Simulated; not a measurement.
# Ge6CuLa2, r2SCAN: a self-consistent calculation at fixed positions

Program: an electronic-structure code (development build), plane waves with its own PAW datasets. The cell is a known structure type with other elements put in, at an estimated volume. It was generated, and needn't be a real material.

## Input

Lengths are in Å, energies in eV and positions fractional. Keys for the starting density, mixing and convergence are left out.

```yaml
crystal:
  lattice:
    - [-4.130889, 0.0, 0.0]
    - [0.0, -4.272383, 0.0]
    - [0.0, 2.136191, 10.916509]
  atoms:
    - { symbol: Ge, position: [0.5, 0.126, 0.252] }
    - { symbol: Ge, position: [0.5, 0.554, 0.108] }
    - { symbol: Cu, position: [0.5, 0.233, 0.466] }
    - { symbol: Ge, position: [0.0, 0.28, 0.56] }
    - { symbol: Ge, position: [0.5, 0.897, 0.794] }
    - { symbol: La, position: [0.0, 0.0, 0.0] }
    - { symbol: Ge, position: [0.0, 0.392, 0.784] }
    - { symbol: La, position: [0.0, 0.667, 0.334] }
    - { symbol: Ge, position: [0.5, 0.782, 0.564] }
kpoints:
  mp_grid: { grid: [4, 4, 2], shift: [0.5, 0.0, 0.5] }
magnetization:
  spin_polarized: false
scf:
  occupations: { method: gaussian, width: 0.2454 }
  lower_state_search: "off"
hamiltonian:
  pseudopotentials: { kind: paw }
  xc: r2scan
basis:
  ecutwfc: 500
```

## Result

- Free energy: -44982.0839 eV per cell, -4998.0093 eV per atom (its zero depends on the PAW datasets)
- Energy extrapolated to zero smearing: -44982.0419 eV per cell
- Valence electrons: 125
- k-points at the start of the run: 8
- Spin: not polarised

Electrons near each atom are the smooth valence density's integral over a sphere (radii in Å: Ge 1.40, Cu 1.40, La 1.40). The spheres may overlap, only waves up to 11 Å⁻¹ are summed, and the values aren't ionic charges.

| Atom | Electrons |
|---|---|
| Ge 1 | 13.14 |
| Ge 2 | 13.01 |
| Cu 3 | 19.14 |
| Ge 4 | 13.13 |
| Ge 5 | 12.82 |
| La 6 | 8.21 |
| Ge 7 | 12.88 |
| La 8 | 8.29 |
| Ge 9 | 13.02 |

Long-wave Fourier components of the smooth valence density, as its integral over the cell times exp(-iG·r), in electrons:

| h k l | d, Å | Re | Im |
|---|---|---|---|
| 0 0 1 | 10.916 | -21.2 | 1.86 |
| 0 0 2 | 5.458 | 5.86 | -3.39 |
| 0 1 0 | 4.193 | 2.46 | -15.5 |
| 0 1 -1 | 4.193 | 2.46 | 15.5 |
| 1 0 0 | 4.131 | -26.6 | 0.00 |
| 1 0 1 | 3.864 | 9.30 | 16.3 |
| 1 0 -1 | 3.864 | 9.30 | -16.3 |
| 0 1 1 | 3.684 | -7.18 | 17.3 |
| 0 1 -2 | 3.684 | -7.18 | -17.3 |
| 0 0 3 | 3.639 | -29.1 | -4.44 |
| 1 0 2 | 3.294 | -3.76 | 6.60 |
| 1 0 -2 | 3.294 | -3.76 | -6.60 |
| 0 1 2 | 3.054 | 3.98 | 1.80 |
| 0 1 -3 | 3.054 | 3.98 | -1.80 |

This state isn't known to be the ground state.
